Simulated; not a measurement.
# Cr2Os4, PBE with spin-orbit coupling: a self-consistent calculation at fixed positions

Program: an electronic-structure code (development build), plane waves with its own PAW datasets. The cell is a known structure type with other elements put in, then strained and with its atoms displaced. It was generated, and needn't be a real material.

## Input

Lengths are in Å, energies in eV and positions fractional. Keys for the starting density, mixing and convergence are left out.

```yaml
crystal:
  lattice:
    - [0.078867, 3.451434, 3.385467]
    - [3.205826, 0.089512, 3.374823]
    - [3.229239, 3.464203, 0.066098]
  atoms:
    - { symbol: Cr, position: [0.04064, 0.986753, 0.010881], spin: 3, spin_axis: [0.6818, 0.73141, 0.01396] }
    - { symbol: Cr, position: [0.255104, 0.234397, 0.225392], spin: 3, spin_axis: [0.6818, 0.73141, 0.01396] }
    - { symbol: Os, position: [0.624551, 0.627399, 0.611273], spin: 2, spin_axis: [0.6818, 0.73141, 0.01396] }
    - { symbol: Os, position: [0.144221, 0.64884, 0.639035], spin: 2, spin_axis: [0.6818, 0.73141, 0.01396] }
    - { symbol: Os, position: [0.618497, 0.623931, 0.138917], spin: 2, spin_axis: [0.6818, 0.73141, 0.01396] }
    - { symbol: Os, position: [0.635119, 0.090865, 0.645256], spin: 2, spin_axis: [0.6818, 0.73141, 0.01396] }
kpoints:
  mp_grid: { grid: [5, 5, 5], shift: [0.0, 0.5, 0.0] }
magnetization:
  noncollinear: true
  spin_orbit: true
scf:
  occupations: { method: cold, width: 0.104 }
hamiltonian:
  pseudopotentials: { kind: paw_fr }
  xc: pbe
basis:
  ecutwfc: 420
```

## Result

- Free energy: -52400.3825 eV per cell, -8733.3971 eV per atom (its zero depends on the PAW datasets)
- Energy extrapolated to zero smearing: -52400.3817 eV per cell
- Valence electrons: 92
- k-points at the start of the run: 125
- Spin: spinor wavefunctions, with every site's spin moment under 0.01 μB

Electrons near each atom are the smooth valence density's integral over a sphere (radii in Å: Cr 1.40, Os 1.40). The spheres may overlap, only waves up to 11 Å⁻¹ are summed, and the values aren't ionic charges.

| Atom | Electrons |
|---|---|
| Cr 1 | 13.89 |
| Cr 2 | 13.94 |
| Os 3 | 16.36 |
| Os 4 | 16.58 |
| Os 5 | 16.46 |
| Os 6 | 16.50 |

Long-wave Fourier components of the smooth valence density, as its integral over the cell times exp(-iG·r), in electrons:

| h k l | d, Å | Re | Im |
|---|---|---|---|
| 1 1 1 | 3.910 | -10.8 | -3.90 |
| 0 0 1 | 3.809 | -2.85 | 4.55 |
| 1 0 0 | 3.785 | -6.42 | 1.39 |
| 0 1 0 | 3.774 | -1.03 | 8.83 |
| 1 0 1 | 3.411 | 1.12 | -4.55 |
| 1 1 0 | 3.346 | 1.42 | -2.90 |
| 0 1 1 | 3.177 | -1.34 | -2.09 |
| 2 1 1 | 2.416 | 15.6 | 0.13 |
| 0 1 -1 | 2.362 | 15.9 | -3.34 |
| 1 1 2 | 2.361 | 14.1 | -3.37 |
| 1 2 1 | 2.323 | 14.2 | -4.26 |
| 1 -1 0 | 2.290 | 14.9 | -1.51 |
| 1 0 -1 | 2.285 | 14.8 | -3.56 |
| 2 1 2 | 2.074 | 14.1 | -18.3 |

This state isn't known to be the ground state.
